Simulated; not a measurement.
# Cs2Hg2Cd2Se6, a composed functional: a self-consistent calculation at fixed positions

Program: an electronic-structure code (development build), plane waves with its own PAW datasets. The cell is a known structure type with other elements put in, then strained and with its atoms displaced. It was generated, and needn't be a real material.

## Input

Lengths are in Å, energies in eV and positions fractional. Keys for the starting density, mixing and convergence are left out.

```yaml
crystal:
  lattice:
    - [4.388983, 0.013577, 0.037087]
    - [2.169154, -8.345812, 0.048698]
    - [-0.097185, 0.042343, -11.39273]
  atoms:
    - { symbol: Cs, position: [0.763186, 0.509326, 0.25239] }
    - { symbol: Cs, position: [0.257786, 0.50139, 0.751901] }
    - { symbol: Hg, position: [0.009829, 0.996793, 0.500163] }
    - { symbol: Hg, position: [0.016491, 0.991102, 0.002861] }
    - { symbol: Cd, position: [0.452347, 0.071623, 0.248348] }
    - { symbol: Cd, position: [0.542348, 0.923259, 0.754848] }
    - { symbol: Se, position: [0.386244, 0.24938, 0.449968] }
    - { symbol: Se, position: [0.615048, 0.752239, 0.947845] }
    - { symbol: Se, position: [0.61544, 0.760258, 0.547953] }
    - { symbol: Se, position: [0.37477, 0.244549, 0.05061] }
    - { symbol: Se, position: [0.048977, 0.881523, 0.252822] }
    - { symbol: Se, position: [0.944199, 0.123623, 0.743223] }
kpoints:
  mp_grid: { grid: [4, 2, 2], shift: [0.5, 0.5, 0.5] }
magnetization:
  spin_polarized: false
scf:
  occupations: { method: methfessel_paxton, width: 0.0375 }
  lower_state_search: "off"
hamiltonian:
  pseudopotentials: { kind: paw }
  xc:
    exchange: { pbe: { weight: 1.0, kappa: 0.59, mu: 0.2003 } }
    correlation: { pbe: { weight: 1.0, beta: 0.0371 } }
basis:
  ecutwfc: 420
```

## Result

- Free energy: -88216.9600 eV per cell, -7351.4133 eV per atom (its zero depends on the PAW datasets)
- Energy extrapolated to zero smearing: -88216.9586 eV per cell
- Valence electrons: 194
- k-points at the start of the run: 8
- Spin: not polarised

Electrons near each atom are the smooth valence density's integral over a sphere (radii in Å: Cs 1.40, Hg 1.40, Cd 1.40, Se 1.40). The spheres may overlap, only waves up to 11 Å⁻¹ are summed, and the values aren't ionic charges.

| Atom | Electrons |
|---|---|
| Cs 1 | 6.66 |
| Cs 2 | 6.66 |
| Hg 3 | 18.37 |
| Hg 4 | 18.37 |
| Cd 5 | 18.70 |
| Cd 6 | 18.70 |
| Se 7 | 14.78 |
| Se 8 | 14.84 |
| Se 9 | 14.81 |
| Se 10 | 14.80 |
| Se 11 | 14.90 |
| Se 12 | 14.85 |

Long-wave Fourier components of the smooth valence density, as its integral over the cell times exp(-iG·r), in electrons:

| h k l | d, Å | Re | Im |
|---|---|---|---|
| 0 0 1 | 11.391 | -0.32 | -0.39 |
| 0 1 0 | 8.352 | 79.4 | 2.07 |
| 0 1 -1 | 6.760 | 13.7 | 1.76 |
| 0 1 1 | 6.712 | -14.2 | 0.27 |
| 0 0 2 | 5.696 | 4.45 | 0.21 |
| 0 1 -2 | 4.722 | -2.27 | 2.13 |
| 0 1 2 | 4.689 | -7.15 | -0.69 |
| 1 0 0 | 4.251 | -13.8 | -3.06 |
| 1 1 0 | 4.238 | -13.5 | -2.39 |
| 0 2 0 | 4.176 | 9.00 | 3.30 |
| 1 0 -1 | 4.002 | 17.6 | -0.18 |
| 1 1 -1 | 3.996 | -20.1 | -2.12 |
| 1 0 1 | 3.964 | -19.0 | -2.83 |
| 1 1 1 | 3.948 | 16.8 | -0.19 |

This state isn't known to be the ground state.
